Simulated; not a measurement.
# Ca2Pt2O6, a composed functional: a self-consistent calculation at fixed positions

Program: an electronic-structure code (development build), plane waves with its own PAW datasets. The cell is strained, with displaced atoms. It was generated, and needn't be a real material.

## Input

Lengths are in Å, energies in eV and positions fractional. Keys for the starting density, mixing and convergence are left out.

```yaml
crystal:
  lattice:
    - [3.076078, -0.003967, -0.068244]
    - [1.544333, -4.707824, 0.040727]
    - [0.160468, 0.110927, -7.142127]
  atoms:
    - { symbol: Ca, position: [0.213359, 0.532894, 0.743599] }
    - { symbol: Ca, position: [0.720715, 0.484483, 0.241964] }
    - { symbol: Pt, position: [0.970538, 0.9693, 0.004585] }
    - { symbol: Pt, position: [0.016101, 0.022656, 0.503547] }
    - { symbol: O, position: [0.801286, 0.190845, 0.741258] }
    - { symbol: O, position: [0.101985, 0.805489, 0.257315] }
    - { symbol: O, position: [0.527058, 0.77066, 0.94647] }
    - { symbol: O, position: [0.383042, 0.25047, 0.439396] }
    - { symbol: O, position: [0.383635, 0.236158, 0.034185] }
    - { symbol: O, position: [0.672523, 0.71261, 0.530522] }
kpoints:
  mp_grid: { grid: [6, 4, 3], shift: [0.0, 0.0, 0.0] }
magnetization:
  spin_polarized: false
scf:
  occupations: { method: gaussian, width: 0.019 }
  lower_state_search: "off"
hamiltonian:
  pseudopotentials: { kind: paw }
  xc: { exchange: { b88: 0.35, rpbe: 0.65 }, correlation: pbe }
basis:
  ecutwfc: 420
```

## Result

- Free energy: -32144.3244 eV per cell, -3214.4324 eV per atom (its zero depends on the PAW datasets)
- Energy extrapolated to zero smearing: -32144.3244 eV per cell
- Valence electrons: 92
- k-points at the start of the run: 38
- Spin: not polarised

Electrons near each atom are the smooth valence density's integral over a sphere (radii in Å: Ca 1.40, Pt 1.40, O 0.95). The spheres may overlap, only waves up to 11 Å⁻¹ are summed, and the values aren't ionic charges.

| Atom | Electrons |
|---|---|
| Ca 1 | 8.95 |
| Ca 2 | 8.98 |
| Pt 3 | 18.26 |
| Pt 4 | 17.79 |
| O 5 | 5.79 |
| O 6 | 5.80 |
| O 7 | 6.03 |
| O 8 | 5.81 |
| O 9 | 5.80 |
| O 10 | 5.68 |

Long-wave Fourier components of the smooth valence density, as the integral over the cell of the density times exp(-iG·r), in electrons:

| h k l | d, Å | Re | Im |
|---|---|---|---|
| 0 0 1 | 7.134 | -0.42 | -0.47 |
| 0 1 0 | 4.704 | 16.7 | 1.41 |
| 0 1 -1 | 3.985 | -0.12 | 3.89 |
| 0 1 1 | 3.872 | 3.84 | 3.90 |
| 0 0 2 | 3.567 | 17.9 | 0.04 |
| 1 1 0 | 2.925 | 18.5 | 3.36 |
| 1 0 0 | 2.919 | 12.8 | 1.21 |
| 0 1 -2 | 2.886 | 28.5 | -0.38 |
| 0 1 2 | 2.800 | 26.3 | 0.55 |
| 1 0 1 | 2.752 | -1.33 | 0.19 |
| 1 1 1 | 2.738 | -3.49 | 3.98 |
| 1 1 -1 | 2.676 | 5.02 | 4.38 |
| 1 0 -1 | 2.653 | -3.71 | -0.11 |
| 0 0 3 | 2.378 | 1.26 | -0.56 |

This state isn't known to be the ground state.
